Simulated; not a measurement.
# Tm2Cl4, LDA +U: a self-consistent calculation at fixed positions

Program: an electronic-structure code (development build), plane waves with its own PAW datasets. The cell is a known structure type with other elements put in, at an estimated volume. It was generated, and needn't be a real material.

## Input

Lengths are in Å, energies in eV and positions fractional. Keys for the starting density, mixing and convergence are left out.

```yaml
crystal:
  lattice:
    - [3.32548135, 3.32548135, 0.0]
    - [-3.32548135, 3.32548135, 0.0]
    - [0.0, 0.0, 6.6509627]
  atoms:
    - { symbol: Tm, position: [0.0, 0.0, 0.0], spin: 1.0 }
    - { symbol: Tm, position: [0.5, 0.5, 0.5], spin: 1.0 }
    - { symbol: Cl, position: [0.5, 0.0, 0.25] }
    - { symbol: Cl, position: [0.0, 0.5, 0.75] }
    - { symbol: Cl, position: [0.5, 0.0, 0.75] }
    - { symbol: Cl, position: [0.0, 0.5, 0.25] }
kpoints:
  mp_grid: { grid: [4, 4, 3], shift: [0.0, 0.0, 0.5] }
magnetization:
  spin_polarized: true
scf:
  occupations: { method: fermi_dirac, width: 0.0992 }
hamiltonian:
  pseudopotentials: { kind: paw }
  xc: lda
  hubbard:
    projectors: all-electron-ortho-atomic
    sites: [{ species: Tm, l: f, u_eff: 2.28 }]
basis:
  ecutwfc: 420
```

## Result

- Free energy: -29553.8702 eV per cell, -4925.6450 eV per atom (its zero depends on the PAW datasets)
- Energy extrapolated to zero smearing: -29553.8690 eV per cell
- Valence electrons: 74
- k-points at the start of the run: 12
- Spin: collinear
- Total spin moment of the cell: about 2.0 μB

Electrons near each atom are the smooth valence density's integral over a sphere (radii in Å: Tm 1.40, Cl 1.28). The spheres may overlap, only waves up to 11 Å⁻¹ are summed, and the values aren't ionic charges. The spin moments are the program's own, from other spheres that don't overlap.

| Atom | Electrons | Spin moment, μB |
|---|---|---|
| Tm 1 | 20.87 | 1.01 |
| Tm 2 | 20.87 | 1.01 |
| Cl 3 | 6.24 | 0.00 |
| Cl 4 | 6.24 | 0.00 |
| Cl 5 | 6.24 | 0.00 |
| Cl 6 | 6.24 | 0.00 |

Long-wave Fourier components of the smooth valence density, as the integral over the cell of the density times exp(-iG·r), in electrons:

| h k l | d, Å | Re | Im |
|---|---|---|---|
| 0 1 1 | 3.840 | 35.7 | 0.00 |
| 0 1 -1 | 3.840 | 35.7 | 0.00 |
| 1 0 1 | 3.840 | 35.7 | 0.00 |
| 1 0 -1 | 3.840 | 35.7 | 0.00 |
| 1 1 0 | 3.325 | 17.4 | 0.00 |
| 0 0 2 | 3.325 | 17.4 | 0.00 |
| 1 -1 0 | 3.325 | 17.4 | 0.00 |
| 0 2 0 | 2.352 | 36.1 | 0.00 |
| 1 1 2 | 2.352 | 36.1 | 0.00 |
| 1 1 -2 | 2.352 | 36.1 | 0.00 |
| 1 -1 2 | 2.352 | 36.1 | 0.00 |
| 1 -1 -2 | 2.352 | 36.1 | 0.00 |
| 2 0 0 | 2.352 | 36.1 | 0.00 |
| 0 1 3 | 2.005 | 23.6 | 0.00 |

This state isn't known to be the ground state. An open f shell has many self-consistent states, and a run often ends in a higher one.
